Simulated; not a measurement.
# H3CaNi, a composed functional: a self-consistent calculation at fixed positions

Program: an electronic-structure code (development build), plane waves with its own PAW datasets. The cell matches entry 1528847 of the Crystallography Open Database, at 1.014 times its volume per atom.

## Input

Lengths are in Å, energies in eV and positions fractional. Keys for the starting density, mixing and convergence are left out.

```yaml
crystal:
  lattice:
    - [3.567859, 0.0, 0.0]
    - [0.0, 3.567859, 0.0]
    - [0.0, 0.0, 3.567859]
  atoms:
    - { symbol: H, position: [0.5, 0.0, 0.0] }
    - { symbol: H, position: [0.0, 0.5, 0.0] }
    - { symbol: H, position: [0.0, 0.0, 0.5] }
    - { symbol: Ca, position: [0.5, 0.5, 0.5] }
    - { symbol: Ni, position: [0.0, 0.0, 0.0] }
kpoints:
  mp_grid: { grid: [5, 5, 5], shift: [0.5, 0.5, 0.5] }
magnetization:
  spin_polarized: false
scf:
  occupations: { method: fermi_dirac }
  lower_state_search: "off"
hamiltonian:
  pseudopotentials: { kind: paw }
  xc: { exchange: r2scan, correlation: pbe }
basis:
  ecutwfc: 500
```

## Result

- Free energy: -7717.1430 eV per cell, -1543.4286 eV per atom (its zero depends on the PAW datasets)
- Energy extrapolated to zero smearing: -7717.1225 eV per cell
- Valence electrons: 31
- k-points at the start of the run: 10
- Spin: not polarised

Electrons near each atom are the smooth valence density's integral over a sphere (radii in Å: H 0.66, Ca 1.40, Ni 1.38). The spheres may overlap, only waves up to 11 Å⁻¹ are summed, and the values aren't ionic charges.

| Atom | Electrons |
|---|---|
| H 1 | 0.69 |
| H 2 | 0.69 |
| H 3 | 0.69 |
| Ca 4 | 8.52 |
| Ni 5 | 17.89 |

Long-wave Fourier components of the smooth valence density, as its integral over the cell times exp(-iG·r), in electrons:

| h k l | d, Å | Re | Im |
|---|---|---|---|
| 0 0 1 | 3.568 | 9.12 | 0.00 |
| 0 1 0 | 3.568 | 9.12 | 0.00 |
| 1 0 0 | 3.568 | 9.12 | 0.00 |
| 0 1 1 | 2.523 | 16.6 | 0.00 |
| 0 1 -1 | 2.523 | 16.6 | 0.00 |
| 1 0 1 | 2.523 | 16.6 | 0.00 |
| 1 0 -1 | 2.523 | 16.6 | 0.00 |
| 1 1 0 | 2.523 | 16.6 | 0.00 |
| 1 -1 0 | 2.523 | 16.6 | 0.00 |
| 1 1 1 | 2.060 | 5.56 | 0.00 |
| 1 1 -1 | 2.060 | 5.56 | 0.00 |
| 1 -1 1 | 2.060 | 5.56 | 0.00 |
| 1 -1 -1 | 2.060 | 5.56 | 0.00 |
| 0 0 2 | 1.784 | 13.5 | 0.00 |

This state isn't known to be the ground state.
